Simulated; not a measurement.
# InAs2Cl6, BLYP: a self-consistent calculation at fixed positions

Program: an electronic-structure code (development build), plane waves with its own PAW datasets. The cell is a known structure type with other elements put in, at an estimated volume. It was generated, and needn't be a real material.

## Input

Lengths are in Å, energies in eV and positions fractional. Keys for the starting density, mixing and convergence are left out.

```yaml
crystal:
  lattice:
    - [0.0, 4.924545, 4.924545]
    - [4.924545, 0.0, 4.924545]
    - [4.924545, 4.924545, 0.0]
  atoms:
    - { symbol: In, position: [0.0, 0.0, 0.0] }
    - { symbol: As, position: [0.25, 0.25, 0.25] }
    - { symbol: As, position: [0.75, 0.75, 0.75] }
    - { symbol: Cl, position: [0.76, 0.24, 0.24] }
    - { symbol: Cl, position: [0.24, 0.76, 0.24] }
    - { symbol: Cl, position: [0.24, 0.76, 0.76] }
    - { symbol: Cl, position: [0.76, 0.24, 0.76] }
    - { symbol: Cl, position: [0.24, 0.24, 0.76] }
    - { symbol: Cl, position: [0.76, 0.76, 0.24] }
kpoints:
  mp_grid: { grid: [3, 3, 3], shift: [0.0, 0.0, 0.0] }
magnetization:
  spin_polarized: false
scf:
  occupations: { method: cold, width: 0.0108 }
  lower_state_search: "off"
hamiltonian:
  pseudopotentials: { kind: paw }
  xc: blyp
basis:
  ecutwfc: 420
```

## Result

- Free energy: -21853.8362 eV per cell, -2428.2040 eV per atom (its zero depends on the PAW datasets)
- Energy extrapolated to zero smearing: -21853.8363 eV per cell
- Valence electrons: 85
- k-points at the start of the run: 4
- Spin: not polarised

Electrons near each atom are the smooth valence density's integral over a sphere (radii in Å: In 1.40, As 1.40, Cl 1.28). The spheres may overlap, only waves up to 11 Å⁻¹ are summed, and the values aren't ionic charges.

| Atom | Electrons |
|---|---|
| In 1 | 11.90 |
| As 2 | 13.20 |
| As 3 | 13.20 |
| Cl 4 | 6.19 |
| Cl 5 | 6.19 |
| Cl 6 | 6.19 |
| Cl 7 | 6.19 |
| Cl 8 | 6.19 |
| Cl 9 | 6.19 |

Long-wave Fourier components of the smooth valence density, as its integral over the cell times exp(-iG·r), in electrons:

| h k l | d, Å | Re | Im |
|---|---|---|---|
| 0 0 1 | 5.686 | 12.9 | 0.00 |
| 0 1 0 | 5.686 | 12.9 | 0.00 |
| 1 0 0 | 5.686 | 12.9 | 0.00 |
| 1 1 1 | 5.686 | 12.9 | 0.00 |
| 0 1 1 | 4.925 | -3.58 | 0.00 |
| 1 0 1 | 4.925 | -3.58 | 0.00 |
| 1 1 0 | 4.925 | -3.58 | 0.00 |
| 0 1 -1 | 3.482 | 21.5 | 0.00 |
| 1 0 -1 | 3.482 | 21.5 | 0.00 |
| 1 1 2 | 3.482 | 21.5 | 0.00 |
| 1 -1 0 | 3.482 | 21.5 | 0.00 |
| 1 2 1 | 3.482 | 21.5 | 0.00 |
| 2 1 1 | 3.482 | 21.5 | 0.00 |
| 0 1 2 | 2.970 | 7.01 | 0.00 |

This state isn't known to be the ground state.
